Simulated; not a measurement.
# Cr2O6Ca2, PBE: a self-consistent calculation at fixed positions

Program: an electronic-structure code (development build), plane waves with its own PAW datasets. The cell is a known structure type with other elements put in, at an estimated volume. It was generated, and needn't be a real material.

## Input

Lengths are in Å, energies in eV and positions fractional. Keys for the starting density, mixing and convergence are left out.

```yaml
crystal:
  lattice:
    - [0.0, 3.87499693, 3.87499693]
    - [3.87499693, 0.0, 3.87499693]
    - [3.87499693, 3.87499693, 0.0]
  atoms:
    - { symbol: Cr, position: [0.0, 0.0, 0.0], spin: 2.0 }
    - { symbol: Cr, position: [0.5, 0.5, 0.5], spin: 2.0 }
    - { symbol: O, position: [0.75, 0.25, 0.25] }
    - { symbol: O, position: [0.25, 0.75, 0.75] }
    - { symbol: O, position: [0.25, 0.75, 0.25] }
    - { symbol: O, position: [0.75, 0.25, 0.75] }
    - { symbol: O, position: [0.25, 0.25, 0.75] }
    - { symbol: O, position: [0.75, 0.75, 0.25] }
    - { symbol: Ca, position: [0.25, 0.25, 0.25] }
    - { symbol: Ca, position: [0.75, 0.75, 0.75] }
kpoints:
  mp_grid: { grid: [4, 4, 4], shift: [0.0, 0.0, 0.0] }
magnetization:
  spin_polarized: true
scf:
  occupations: { method: fermi_dirac }
hamiltonian:
  pseudopotentials: { kind: paw }
  xc: pbe
basis:
  ecutwfc: 420
```

## Result

- Free energy: -13802.3863 eV per cell, -1380.2386 eV per atom (its zero depends on the PAW datasets)
- Energy extrapolated to zero smearing: -13802.2781 eV per cell
- Valence electrons: 84
- k-points at the start of the run: 36 (the crystal's symmetry wasn't imposed)
- Spin: collinear
- Total spin moment of the cell: about 0.0 μB

Electrons near each atom are the smooth valence density's integral over a sphere (radii in Å: Cr 1.40, O 0.95, Ca 1.40). The spheres may overlap, only waves up to 11 Å⁻¹ are summed, and the values aren't ionic charges. The spin moments are the program's own, from other spheres that don't overlap.

| Atom | Electrons | Spin moment, μB |
|---|---|---|
| Cr 1 | 14.40 | -1.51 |
| Cr 2 | 14.40 | 1.51 |
| O 3 | 5.67 | 0.00 |
| O 4 | 5.67 | 0.00 |
| O 5 | 5.67 | 0.00 |
| O 6 | 5.67 | 0.00 |
| O 7 | 5.67 | 0.00 |
| O 8 | 5.67 | 0.00 |
| Ca 9 | 8.33 | 0.00 |
| Ca 10 | 8.33 | 0.00 |

Long-wave Fourier components of the smooth valence density, as the integral over the cell of the density times exp(-iG·r), in electrons:

| h k l | d, Å | Re | Im |
|---|---|---|---|
| 0 1 1 | 3.875 | 17.9 | 0.00 |
| 1 0 1 | 3.875 | 17.9 | 0.00 |
| 1 1 0 | 3.875 | 17.9 | 0.00 |
| 0 1 -1 | 2.740 | 19.2 | 0.00 |
| 1 0 -1 | 2.740 | 19.2 | 0.00 |
| 1 1 2 | 2.740 | 19.2 | 0.00 |
| 1 2 1 | 2.740 | 19.2 | 0.00 |
| 1 -1 0 | 2.740 | 19.2 | 0.00 |
| 2 1 1 | 2.740 | 19.2 | 0.00 |
| 0 0 2 | 2.237 | -14.5 | 0.00 |
| 0 2 0 | 2.237 | -14.5 | 0.00 |
| 2 0 0 | 2.237 | -14.5 | 0.00 |
| 2 2 2 | 2.237 | -14.5 | 0.00 |
| 0 2 2 | 1.938 | 36.6 | 0.00 |

This state isn't known to be the ground state.
